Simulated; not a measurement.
# SiS3Ba2, r2SCAN: a self-consistent calculation at fixed positions

Program: an electronic-structure code (development build), plane waves with its own PAW datasets. The system is an isolated atom, molecule or cluster in a periodic box.

## Input

Lengths are in Å, energies in eV and positions fractional. Keys for the starting density, mixing and convergence are left out.

```yaml
crystal:
  lattice:
    - [13.748454, 0.0, 0.0]
    - [0.0, 13.748454, 0.0]
    - [0.0, 0.0, 13.748454]
  atoms:
    - { symbol: Si, position: [0.409658619, 0.401845747, 0.477127251] }
    - { symbol: S, position: [0.293679903, 0.4054519, 0.552770089] }
    - { symbol: S, position: [0.442069454, 0.299536058, 0.390305035] }
    - { symbol: Ba, position: [0.47089112, 0.42572756, 0.731306033] }
    - { symbol: S, position: [0.5, 0.5, 0.5] }
    - { symbol: Ba, position: [0.634976574, 0.42572756, 0.302977391] }
kpoints:
  mp_grid: { grid: [1, 1, 1], shift: [0.0, 0.0, 0.0] }
magnetization:
  spin_polarized: false
scf:
  occupations: { method: fermi_dirac, width: 0.0699 }
  lower_state_search: "off"
hamiltonian:
  pseudopotentials: { kind: paw }
  xc: r2scan
basis:
  ecutwfc: 500
```

## Result

- Free energy: -15286.4374 eV per cell, -2547.7396 eV per atom (its zero depends on the PAW datasets)
- Energy extrapolated to zero smearing: -15286.4041 eV per cell
- Valence electrons: 42
- k-points at the start of the run: 1
- Spin: not polarised

Electrons near each atom are the smooth valence density's integral over a sphere (radii in Å: Si 1.40, S 1.32, Ba 1.40). The spheres may overlap, only waves up to 11 Å⁻¹ are summed, and the values aren't ionic charges.

| Atom | Electrons |
|---|---|
| Si 1 | 5.00 |
| S 2 | 5.53 |
| S 3 | 5.54 |
| Ba 4 | 7.23 |
| S 5 | 5.62 |
| Ba 6 | 7.23 |

Long-wave Fourier components of the smooth valence density, as its integral over the cell times exp(-iG·r), in electrons:

| h k l | d, Å | Re | Im |
|---|---|---|---|
| 0 0 1 | 13.748 | -23.9 | -1.96 |
| 0 1 0 | 13.748 | -31.9 | -19.3 |
| 1 0 0 | 13.748 | -31.2 | -4.81 |
| 0 1 1 | 9.722 | 15.1 | 10.6 |
| 0 1 -1 | 9.722 | 20.2 | 11.4 |
| 1 0 1 | 9.722 | 24.6 | 7.35 |
| 1 0 -1 | 9.722 | 9.39 | 6.46 |
| 1 1 0 | 9.722 | 19.5 | 16.4 |
| 1 -1 0 | 9.722 | 27.4 | -11.5 |
| 1 1 1 | 7.938 | -13.1 | -13.1 |
| 1 1 -1 | 7.938 | -2.69 | -10.7 |
| 1 -1 1 | 7.938 | -25.9 | 7.08 |
| 1 -1 -1 | 7.938 | -7.91 | -1.44 |
| 0 0 2 | 6.874 | 0.69 | 5.56 |

This state isn't known to be the ground state.
